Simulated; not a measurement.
# Nb4Se8Sn, PBE: a self-consistent calculation at fixed positions

Program: an electronic-structure code (development build), plane waves with its own PAW datasets. The cell is a known structure type with other elements put in, at an estimated volume. It was generated, and needn't be a real material.

## Input

Lengths are in Å, energies in eV and positions fractional. Keys for the starting density, mixing and convergence are left out.

```yaml
crystal:
  lattice:
    - [0.0, 5.261521, 5.261521]
    - [5.261521, 0.0, 5.261521]
    - [5.261521, 5.261521, 0.0]
  atoms:
    - { symbol: Nb, position: [0.3969, 0.3969, 0.3969] }
    - { symbol: Nb, position: [0.8093, 0.3969, 0.3969] }
    - { symbol: Nb, position: [0.3969, 0.3969, 0.8093] }
    - { symbol: Nb, position: [0.3969, 0.8093, 0.3969] }
    - { symbol: Se, position: [0.6357, 0.6357, 0.6357] }
    - { symbol: Se, position: [0.0929, 0.6357, 0.6357] }
    - { symbol: Se, position: [0.6357, 0.6357, 0.0929] }
    - { symbol: Se, position: [0.6357, 0.0929, 0.6357] }
    - { symbol: Se, position: [0.1344, 0.1344, 0.1344] }
    - { symbol: Se, position: [0.5968, 0.1344, 0.1344] }
    - { symbol: Se, position: [0.1344, 0.1344, 0.5968] }
    - { symbol: Se, position: [0.1344, 0.5968, 0.1344] }
    - { symbol: Sn, position: [0.0, 0.0, 0.0] }
kpoints:
  mp_grid: { grid: [3, 3, 3], shift: [0.0, 0.0, 0.0] }
magnetization:
  spin_polarized: false
scf:
  occupations: { method: methfessel_paxton, width: 0.1215 }
  lower_state_search: "off"
hamiltonian:
  pseudopotentials: { kind: paw }
  xc: pbe
basis:
  ecutwfc: 420
```

## Result

- Free energy: -67995.0321 eV per cell, -5230.3871 eV per atom (its zero depends on the PAW datasets)
- Energy extrapolated to zero smearing: -67995.0330 eV per cell
- Valence electrons: 194
- k-points at the start of the run: 4
- Spin: not polarised

Electrons near each atom are the smooth valence density's integral over a sphere (radii in Å: Nb 1.40, Se 1.40, Sn 1.40). The spheres may overlap, only waves up to 11 Å⁻¹ are summed, and the values aren't ionic charges.

| Atom | Electrons |
|---|---|
| Nb 1 | 11.36 |
| Nb 2 | 11.36 |
| Nb 3 | 11.36 |
| Nb 4 | 11.36 |
| Se 5 | 15.16 |
| Se 6 | 15.16 |
| Se 7 | 15.16 |
| Se 8 | 15.16 |
| Se 9 | 15.16 |
| Se 10 | 15.16 |
| Se 11 | 15.16 |
| Se 12 | 15.16 |
| Sn 13 | 12.51 |

Long-wave Fourier components of the smooth valence density, as its integral over the cell times exp(-iG·r), in electrons:

| h k l | d, Å | Re | Im |
|---|---|---|---|
| 0 0 1 | 6.075 | -9.78 | -8.89 |
| 0 1 0 | 6.075 | -9.78 | -8.89 |
| 1 0 0 | 6.075 | -9.78 | -8.89 |
| 1 1 1 | 6.075 | -9.78 | 8.89 |
| 0 1 1 | 5.261 | 8.52 | 0.00 |
| 1 0 1 | 5.261 | 8.52 | 0.00 |
| 1 1 0 | 5.261 | 8.52 | 0.00 |
| 0 1 -1 | 3.720 | 13.4 | 0.00 |
| 1 0 -1 | 3.720 | 13.4 | 0.00 |
| 1 1 2 | 3.720 | 13.4 | 0.00 |
| 1 2 1 | 3.720 | 13.4 | 0.00 |
| 1 -1 0 | 3.720 | 13.4 | 0.00 |
| 2 1 1 | 3.720 | 13.4 | 0.00 |
| 0 1 2 | 3.173 | 15.0 | -10.1 |

This state isn't known to be the ground state.
